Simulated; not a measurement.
# S3Sn9, r2SCAN: a self-consistent calculation at fixed positions

Program: an electronic-structure code (development build), plane waves with its own PAW datasets. The cell is a known structure type with other elements put in, then strained and with its atoms displaced. It was generated, and needn't be a real material.

## Input

Lengths are in Å, energies in eV and positions fractional. Keys for the starting density, mixing and convergence are left out.

```yaml
crystal:
  lattice:
    - [6.998319, -0.045001, -0.087848]
    - [-3.538131, 6.258102, 0.029997]
    - [-0.074235, -4.17541, 8.213925]
  atoms:
    - { symbol: S, position: [0.998342, 0.009991, 0.001664] }
    - { symbol: Sn, position: [0.499411, 0.99216, 0.996851] }
    - { symbol: Sn, position: [0.003291, 0.505599, 0.002037] }
    - { symbol: Sn, position: [0.496993, 0.499442, 0.998646] }
    - { symbol: S, position: [0.217896, 0.431144, 0.640098] }
    - { symbol: S, position: [0.788935, 0.569363, 0.344674] }
    - { symbol: Sn, position: [0.295776, 0.593699, 0.329828] }
    - { symbol: Sn, position: [0.746219, 0.043809, 0.332797] }
    - { symbol: Sn, position: [0.292158, 0.029636, 0.328456] }
    - { symbol: Sn, position: [0.25438, 0.953772, 0.660642] }
    - { symbol: Sn, position: [0.6978, 0.397885, 0.666625] }
    - { symbol: Sn, position: [0.707045, 0.964347, 0.671376] }
kpoints:
  mp_grid: { grid: [3, 3, 3], shift: [0.5, 0.0, 0.5] }
magnetization:
  spin_polarized: false
scf:
  occupations: { method: fermi_dirac }
  lower_state_search: "off"
hamiltonian:
  pseudopotentials: { kind: paw }
  xc: r2scan
basis:
  ecutwfc: 500
```

## Result

- Free energy: -57060.0660 eV per cell, -4755.0055 eV per atom (its zero depends on the PAW datasets)
- Energy extrapolated to zero smearing: -57059.9043 eV per cell
- Valence electrons: 144
- k-points at the start of the run: 14
- Spin: not polarised

Electrons near each atom are the smooth valence density's integral over a sphere (radii in Å: S 1.32, Sn 1.40). The spheres may overlap, only waves up to 11 Å⁻¹ are summed, and the values aren't ionic charges.

| Atom | Electrons |
|---|---|
| S 1 | 4.97 |
| Sn 2 | 11.98 |
| Sn 3 | 11.99 |
| Sn 4 | 11.97 |
| S 5 | 4.98 |
| S 6 | 4.98 |
| Sn 7 | 12.04 |
| Sn 8 | 12.02 |
| Sn 9 | 12.04 |
| Sn 10 | 12.04 |
| Sn 11 | 12.04 |
| Sn 12 | 12.03 |

Long-wave Fourier components of the smooth valence density, as its integral over the cell times exp(-iG·r), in electrons:

| h k l | d, Å | Re | Im |
|---|---|---|---|
| 0 0 1 | 8.203 | -0.59 | -0.58 |
| 0 1 -1 | 6.051 | -20.1 | 0.23 |
| 1 -1 0 | 5.980 | -20.7 | 0.99 |
| 1 0 0 | 5.860 | -18.6 | -0.66 |
| 0 1 0 | 5.551 | 10.5 | 0.75 |
| 1 0 -1 | 5.495 | 10.2 | 1.35 |
| 1 -1 1 | 5.448 | 9.98 | 1.28 |
| 0 1 -2 | 4.390 | -11.1 | -0.05 |
| 1 -1 -1 | 4.387 | -9.97 | 0.80 |
| 1 0 1 | 4.270 | -12.1 | -0.88 |
| 0 0 2 | 4.101 | 0.78 | -0.64 |
| 1 0 -2 | 3.868 | -7.77 | -0.99 |
| 0 1 1 | 3.854 | -8.65 | 1.07 |
| 1 -1 2 | 3.803 | -8.93 | 0.28 |

This state isn't known to be the ground state.
